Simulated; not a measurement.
# Bi4Ba4S15SeB4, r2SCAN: a self-consistent calculation at fixed positions

Program: an electronic-structure code (development build), plane waves with its own PAW datasets. The cell is a crystal's, with a point defect. It was generated, and needn't be a real material.

## Input

Lengths are in Å, energies in eV and positions fractional. Keys for the starting density, mixing and convergence are left out.

```yaml
crystal:
  lattice:
    - [-1.510993, 6.087928, 7.176756]
    - [7.393768, -3.023113, -0.02866]
    - [1.544853, 6.085783, -7.167994]
  atoms:
    - { symbol: Bi, position: [0.098194, 0.900394, 0.346525] }
    - { symbol: Bi, position: [0.590038, 0.908103, 0.84874] }
    - { symbol: Bi, position: [0.401171, 0.076202, 0.142329] }
    - { symbol: Bi, position: [0.907371, 0.093261, 0.64291] }
    - { symbol: Ba, position: [0.070976, 0.636063, 0.76279] }
    - { symbol: Ba, position: [0.563265, 0.638294, 0.25462] }
    - { symbol: Ba, position: [0.44433, 0.364791, 0.745361] }
    - { symbol: Ba, position: [0.937203, 0.355089, 0.229058] }
    - { symbol: S, position: [0.403296, 0.686712, 0.959868] }
    - { symbol: S, position: [0.887535, 0.66641, 0.442662] }
    - { symbol: S, position: [0.102633, 0.310097, 0.557695] }
    - { symbol: S, position: [0.598088, 0.321886, 0.051131] }
    - { symbol: S, position: [0.341717, 0.938617, 0.645074] }
    - { symbol: S, position: [0.82257, 0.933443, 0.148751] }
    - { symbol: Se, position: [0.169047, 0.063179, 0.85602] }
    - { symbol: S, position: [0.685317, 0.06944, 0.357078] }
    - { symbol: S, position: [0.288106, 0.734351, 0.338318] }
    - { symbol: S, position: [0.778943, 0.713571, 0.842486] }
    - { symbol: S, position: [0.472737, 0.268232, 0.407835] }
    - { symbol: S, position: [0.969753, 0.27842, 0.909848] }
    - { symbol: S, position: [0.225294, 0.287101, 0.170337] }
    - { symbol: S, position: [0.72244, 0.283498, 0.668527] }
    - { symbol: S, position: [0.017301, 0.733111, 0.087612] }
    - { symbol: S, position: [0.520623, 0.708867, 0.584096] }
    - { symbol: B, position: [0.365927, 0.777552, 0.51874] }
    - { symbol: B, position: [0.862476, 0.793618, 0.019937] }
    - { symbol: B, position: [0.13802, 0.216169, 0.975585] }
    - { symbol: B, position: [0.63941, 0.211628, 0.473761] }
kpoints:
  mp_grid: { grid: [2, 3, 2], shift: [0.0, 0.0, 0.5] }
magnetization:
  spin_polarized: false
scf:
  occupations: { method: fermi_dirac }
  lower_state_search: "off"
hamiltonian:
  pseudopotentials: { kind: paw }
  xc: r2scan
basis:
  ecutwfc: 500
```

## Result

- Free energy: -93221.6347 eV per cell, -3329.3441 eV per atom (its zero depends on the PAW datasets)
- Energy extrapolated to zero smearing: -93221.6347 eV per cell
- Valence electrons: 218
- k-points at the start of the run: 6
- Spin: not polarised

Electrons near each atom are the smooth valence density's integral over a sphere (radii in Å: Bi 1.40, Ba 1.40, S 1.32, Se 1.40, B 1.15). The spheres may overlap, only waves up to 11 Å⁻¹ are summed, and the values aren't ionic charges.

| Atom | Electrons |
|---|---|
| Bi 1 | 12.75 |
| Bi 2 | 12.70 |
| Bi 3 | 12.69 |
| Bi 4 | 12.80 |
| Ba 5 | 7.35 |
| Ba 6 | 7.36 |
| Ba 7 | 7.36 |
| Ba 8 | 7.35 |
| S 9 | 5.37 |
| S 10 | 5.30 |
| S 11 | 5.43 |
| S 12 | 5.35 |
| S 13 | 5.57 |
| S 14 | 5.60 |
| Se 15 | 15.51 |
| S 16 | 5.61 |
| S 17 | 5.69 |
| S 18 | 5.68 |
| S 19 | 5.53 |
| S 20 | 5.53 |
| S 21 | 5.52 |
| S 22 | 5.54 |
| S 23 | 5.66 |
| S 24 | 5.57 |
| B 25 | 3.60 |
| B 26 | 3.71 |
| B 27 | 3.48 |
| B 28 | 3.39 |

Long-wave Fourier components of the smooth valence density, as the integral over the cell of the density times exp(-iG·r), in electrons:

| h k l | d, Å | Re | Im |
|---|---|---|---|
| 0 0 1 | 9.217 | 7.69 | 6.88 |
| 1 0 0 | 8.518 | 3.42 | -8.23 |
| 0 1 0 | 7.234 | 37.4 | -2.77 |
| 1 -1 0 | 7.183 | 6.19 | -5.38 |
| 1 0 -1 | 7.167 | -0.75 | -8.65 |
| 0 1 -1 | 6.257 | 0.68 | -6.96 |
| 1 -1 -1 | 5.735 | 28.0 | -10.2 |
| 1 0 1 | 5.622 | -8.54 | -2.35 |
| 1 -1 1 | 5.599 | -9.56 | 0.88 |
| 0 1 1 | 5.255 | 10.3 | 4.26 |
| 1 1 0 | 4.642 | 1.95 | -12.3 |
| 1 1 -1 | 4.625 | -33.9 | -6.26 |
| 0 0 2 | 4.608 | -21.0 | 8.10 |
| 2 -1 0 | 4.602 | -14.3 | -7.78 |

This state isn't known to be the ground state.
